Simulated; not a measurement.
# K2Sn2Sb2Mn2Li2Ga4, r2SCAN: a self-consistent calculation at fixed positions

Program: an electronic-structure code (development build), plane waves with its own PAW datasets. The cell is a stack of two films. It was generated, and needn't be a real material.

## Input

Lengths are in Å, energies in eV and positions fractional. Keys for the starting density, mixing and convergence are left out.

```yaml
crystal:
  lattice:
    - [4.268344, 0.006463, 0.021421]
    - [2.128574, -3.686481, 0.024872]
    - [0.105089, -0.080221, 20.856541]
  atoms:
    - { symbol: K, position: [0.284496, 0.805156, 0.074275] }
    - { symbol: K, position: [0.502073, 0.218954, 0.370661] }
    - { symbol: Sn, position: [0.91959, 0.512555, 0.253755] }
    - { symbol: Sn, position: [0.874059, 0.525015, 0.579285] }
    - { symbol: Sb, position: [0.306353, 0.799457, 0.492992] }
    - { symbol: Sb, position: [0.493922, 0.20475, 0.191008] }
    - { symbol: Mn, position: [0.216072, 0.523066, 0.725011] }
    - { symbol: Mn, position: [0.537189, 0.764677, 0.886128] }
    - { symbol: Li, position: [0.872506, 0.174733, 0.809567] }
    - { symbol: Li, position: [0.253941, 0.429809, 0.969697] }
    - { symbol: Ga, position: [0.546983, 0.783197, 0.761791] }
    - { symbol: Ga, position: [0.868695, 0.141636, 0.919223] }
    - { symbol: Ga, position: [0.940674, 0.104611, 0.692477] }
    - { symbol: Ga, position: [0.232569, 0.46083, 0.851415] }
kpoints:
  mp_grid: { grid: [5, 5, 1], shift: [0.5, 0.0, 0.5] }
magnetization:
  spin_polarized: false
scf:
  occupations: { method: fermi_dirac }
  lower_state_search: "off"
hamiltonian:
  pseudopotentials: { kind: paw }
  xc: r2scan
basis:
  ecutwfc: 500
```

## Result

- Free energy: -51537.2401 eV per cell, -3681.2314 eV per atom (its zero depends on the PAW datasets)
- Energy extrapolated to zero smearing: -51537.0826 eV per cell
- Valence electrons: 164
- k-points at the start of the run: 13
- Spin: not polarised

Electrons near each atom are the smooth valence density's integral over a sphere (radii in Å: K 1.40, Sn 1.40, Sb 1.40, Mn 1.40, Li 1.40, Ga 1.40). The spheres may overlap, only waves up to 11 Å⁻¹ are summed, and the values aren't ionic charges.

| Atom | Electrons |
|---|---|
| K 1 | 7.87 |
| K 2 | 7.86 |
| Sn 3 | 12.38 |
| Sn 4 | 12.08 |
| Sb 5 | 13.07 |
| Sb 6 | 13.30 |
| Mn 7 | 14.63 |
| Mn 8 | 14.66 |
| Li 9 | 3.32 |
| Li 10 | 2.80 |
| Ga 11 | 12.25 |
| Ga 12 | 12.23 |
| Ga 13 | 12.19 |
| Ga 14 | 12.27 |

Long-wave Fourier components of the smooth valence density, as its integral over the cell times exp(-iG·r), in electrons:

| h k l | d, Å | Re | Im |
|---|---|---|---|
| 0 0 1 | 20.855 | 8.12 | 37.3 |
| 0 0 2 | 10.428 | -27.8 | 11.9 |
| 0 0 3 | 6.952 | -22.4 | 14.6 |
| 0 0 4 | 5.214 | 8.60 | 18.0 |
| 0 0 5 | 4.171 | -25.9 | 4.89 |
| 1 0 0 | 3.700 | -6.05 | -9.57 |
| 1 1 0 | 3.690 | 0.55 | -4.54 |
| 0 1 0 | 3.690 | -14.4 | 5.91 |
| 1 0 1 | 3.646 | -4.49 | 9.44 |
| 1 1 1 | 3.641 | 13.5 | 16.0 |
| 1 0 -1 | 3.640 | -13.9 | -9.02 |
| 0 1 1 | 3.638 | -10.6 | -9.18 |
| 0 1 -1 | 3.628 | 21.7 | 0.65 |
| 1 1 -1 | 3.626 | -7.47 | -6.13 |

This state isn't known to be the ground state.
